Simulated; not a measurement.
# Ga4Na, a composed functional: a self-consistent calculation at fixed positions

Program: an electronic-structure code (development build), plane waves with its own PAW datasets. The cell matches entry 2106081 of the Crystallography Open Database, at 0.994 times its volume per atom.

## Input

Lengths are in Å, energies in eV and positions fractional. Keys for the starting density, mixing and convergence are left out.

```yaml
crystal:
  lattice:
    - [0.0, 4.214881, 0.0]
    - [4.214881, 0.0, 0.0]
    - [2.10744, 2.10744, -5.584243]
  atoms:
    - { symbol: Ga, position: [0.381, 0.381, 0.238] }
    - { symbol: Ga, position: [0.619, 0.619, 0.762] }
    - { symbol: Na, position: [0.0, 0.0, 0.0] }
    - { symbol: Ga, position: [0.75, 0.25, 0.5] }
    - { symbol: Ga, position: [0.25, 0.75, 0.5] }
kpoints:
  mp_grid: { grid: [5, 5, 3], shift: [0.5, 0.5, 0.5] }
magnetization:
  spin_polarized: false
scf:
  occupations: { method: gaussian, width: 0.2846 }
  lower_state_search: "off"
hamiltonian:
  pseudopotentials: { kind: paw }
  xc: { exchange: { pbe: 0.9, rpw86: 0.1 }, correlation: vwn5 }
basis:
  ecutwfc: 420
```

## Result

- Free energy: -16783.0461 eV per cell, -3356.6092 eV per atom (its zero depends on the PAW datasets)
- Energy extrapolated to zero smearing: -16783.0196 eV per cell
- Valence electrons: 61
- k-points at the start of the run: 24
- Spin: not polarised

Electrons near each atom are the smooth valence density's integral over a sphere (radii in Å: Ga 1.40, Na 1.40). The spheres may overlap, only waves up to 11 Å⁻¹ are summed, and the values aren't ionic charges.

| Atom | Electrons |
|---|---|
| Ga 1 | 12.21 |
| Ga 2 | 12.21 |
| Na 3 | 8.21 |
| Ga 4 | 12.15 |
| Ga 5 | 12.15 |

Long-wave Fourier components of the smooth valence density, as its integral over the cell times exp(-iG·r), in electrons:

| h k l | d, Å | Re | Im |
|---|---|---|---|
| 0 0 1 | 5.584 | -13.3 | 0.00 |
| 0 1 0 | 3.943 | -7.95 | 0.00 |
| 0 1 1 | 3.943 | -7.95 | 0.00 |
| 1 0 0 | 3.943 | -7.95 | 0.00 |
| 1 0 1 | 3.943 | -7.95 | 0.00 |
| 1 1 1 | 2.980 | 6.55 | 0.00 |
| 1 -1 0 | 2.980 | 6.54 | 0.00 |
| 0 0 2 | 2.792 | 6.57 | 0.00 |
| 0 1 2 | 2.790 | 17.3 | 0.00 |
| 0 1 -1 | 2.790 | 17.3 | 0.00 |
| 1 0 2 | 2.790 | 17.3 | 0.00 |
| 1 0 -1 | 2.790 | 17.3 | 0.00 |
| 1 1 2 | 2.629 | 24.4 | 0.00 |
| 1 1 0 | 2.629 | 24.4 | 0.00 |

This state isn't known to be the ground state.
